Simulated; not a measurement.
# Ta4P4, a composed functional: a self-consistent calculation at fixed positions

Program: an electronic-structure code (development build), plane waves with its own PAW datasets. The cell is strained, with displaced atoms. It was generated, and needn't be a real material.

## Input

Lengths are in Å, energies in eV and positions fractional. Keys for the starting density, mixing and convergence are left out.

```yaml
crystal:
  lattice:
    - [0.025847, 6.561036, -0.144957]
    - [3.280264, 0.012924, 0.01765]
    - [1.616409, 1.770674, -5.688897]
  atoms:
    - { symbol: Ta, position: [0.017518, 0.042543, 0.952255] }
    - { symbol: Ta, position: [0.502106, 0.97111, 0.016551] }
    - { symbol: Ta, position: [0.373351, 0.229667, 0.494516] }
    - { symbol: Ta, position: [0.869209, 0.239614, 0.499248] }
    - { symbol: P, position: [0.222178, 0.497791, 0.990318] }
    - { symbol: P, position: [0.765426, 0.494436, 0.984691] }
    - { symbol: P, position: [0.112084, 0.735669, 0.509592] }
    - { symbol: P, position: [0.622767, 0.751821, 0.494899] }
kpoints:
  mp_grid: { grid: [3, 6, 3], shift: [0.5, 0.0, 0.5] }
magnetization:
  spin_polarized: false
scf:
  occupations: { method: cold, width: 0.0426 }
  lower_state_search: "off"
hamiltonian:
  pseudopotentials: { kind: paw }
  xc:
    exchange: { pbe: { weight: 1.0, kappa: 0.676, mu: 0.2386 } }
    correlation: lda
basis:
  ecutwfc: 420
```

## Result

- Free energy: -43243.1749 eV per cell, -5405.3969 eV per atom (its zero depends on the PAW datasets)
- Energy extrapolated to zero smearing: -43243.1747 eV per cell
- Valence electrons: 72
- k-points at the start of the run: 28
- Spin: not polarised

Electrons near each atom are the smooth valence density's integral over a sphere (radii in Å: Ta 1.40, P 1.39). The spheres may overlap, only waves up to 11 Å⁻¹ are summed, and the values aren't ionic charges.

| Atom | Electrons |
|---|---|
| Ta 1 | 12.09 |
| Ta 2 | 11.48 |
| Ta 3 | 11.72 |
| Ta 4 | 11.75 |
| P 5 | 5.54 |
| P 6 | 5.47 |
| P 7 | 5.45 |
| P 8 | 5.46 |

Long-wave Fourier components of the smooth valence density, as its integral over the cell times exp(-iG·r), in electrons:

| h k l | d, Å | Re | Im |
|---|---|---|---|
| 1 0 0 | 6.224 | 0.99 | -0.63 |
| 0 0 1 | 5.657 | -0.54 | 2.31 |
| 1 0 1 | 5.060 | 0.79 | 3.28 |
| 1 0 -1 | 3.650 | 0.27 | -4.65 |
| 2 0 1 | 3.186 | 10.8 | -11.1 |
| 0 1 0 | 3.160 | 10.9 | -10.7 |
| 0 1 1 | 3.141 | 8.40 | 10.1 |
| 2 0 0 | 3.112 | 9.55 | 7.75 |
| 1 0 2 | 2.951 | -0.12 | 4.33 |
| 1 1 1 | 2.922 | 0.09 | -0.75 |
| 1 -1 0 | 2.911 | -0.86 | 1.97 |
| 0 0 2 | 2.829 | 30.1 | 3.14 |
| 1 1 0 | 2.733 | -0.99 | -3.23 |
| 1 -1 -1 | 2.700 | 0.05 | 0.29 |

This state isn't known to be the ground state.
